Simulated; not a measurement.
# O3PbTi, r2SCANh: a self-consistent calculation at fixed positions

Program: an electronic-structure code (development build), plane waves with its own PAW datasets. The cell is strained, with displaced atoms. It was generated, and needn't be a real material.

## Input

Lengths are in Å, energies in eV and positions fractional. Keys for the starting density, mixing and convergence are left out.

```yaml
crystal:
  lattice:
    - [3.94863564, -0.00533705, 0.00996811]
    - [-0.00533705, 4.00342384, -0.04021252]
    - [0.01055768, -0.04259093, 4.12534281]
  atoms:
    - { symbol: O, position: [0.49805572, 0.00263259, 0.61967446] }
    - { symbol: O, position: [0.99350376, 0.49434703, 0.61076751] }
    - { symbol: O, position: [0.49988577, 0.48481661, 0.12027005] }
    - { symbol: Pb, position: [0.01026545, 0.00419301, 0.00299109] }
    - { symbol: Ti, position: [0.50316871, 0.49333341, 0.52523787], spin: 1.0 }
kpoints:
  mp_grid: { grid: [3, 3, 3], shift: [0, 0, 0] }
magnetization:
  spin_polarized: true
scf:
  occupations: { method: gaussian, width: 0.1041 }
hamiltonian:
  pseudopotentials: { kind: paw }
  xc: r2scanh
basis:
  ecutwfc: 500
```

## Result

The hybrid ran on the mesh above. Its free energy and density were then corrected to a 5×5×5 mesh, by adding the change that an r2SCAN run showed between the two meshes.

- Free energy: -16133.5264 eV per cell, -3226.7053 eV per atom (its zero depends on the PAW datasets)
- Valence electrons: 44
- k-points at the start of the run: 14
- Spin: collinear, with every site's spin moment under 0.01 μB

Electrons near each atom are the smooth valence density's integral over a sphere (radii in Å: O 0.95, Pb 1.40, Ti 1.40). The spheres may overlap, only waves up to 11 Å⁻¹ are summed, and the values aren't ionic charges.

| Atom | Electrons |
|---|---|
| O 1 | 5.72 |
| O 2 | 5.73 |
| O 3 | 5.80 |
| Pb 4 | 11.79 |
| Ti 5 | 12.11 |

Long-wave Fourier components of the smooth valence density, as the integral over the cell of the density times exp(-iG·r), in electrons:

| h k l | d, Å | Re | Im |
|---|---|---|---|
| 0 0 1 | 4.125 | -3.10 | 4.49 |
| 0 1 0 | 4.003 | -4.29 | -1.37 |
| 1 0 0 | 3.949 | -4.33 | -0.27 |
| 0 1 -1 | 2.902 | 11.1 | -2.00 |
| 1 0 1 | 2.860 | 10.4 | 0.91 |
| 1 0 -1 | 2.845 | 10.6 | -2.27 |
| 0 1 1 | 2.844 | 10.7 | 1.92 |
| 1 -1 0 | 2.815 | 9.33 | -1.26 |
| 1 1 0 | 2.807 | 9.31 | -0.37 |
| 1 -1 1 | 2.345 | 8.03 | -6.73 |
| 1 1 -1 | 2.332 | 7.65 | 6.52 |
| 1 1 1 | 2.309 | 8.31 | -6.75 |
| 1 -1 -1 | 2.306 | 8.04 | 6.58 |
| 0 0 2 | 2.062 | 10.1 | -11.2 |

This state isn't known to be the ground state. A hybrid can settle in a wrong state on a partly filled d or f shell, so these values are doubtful.
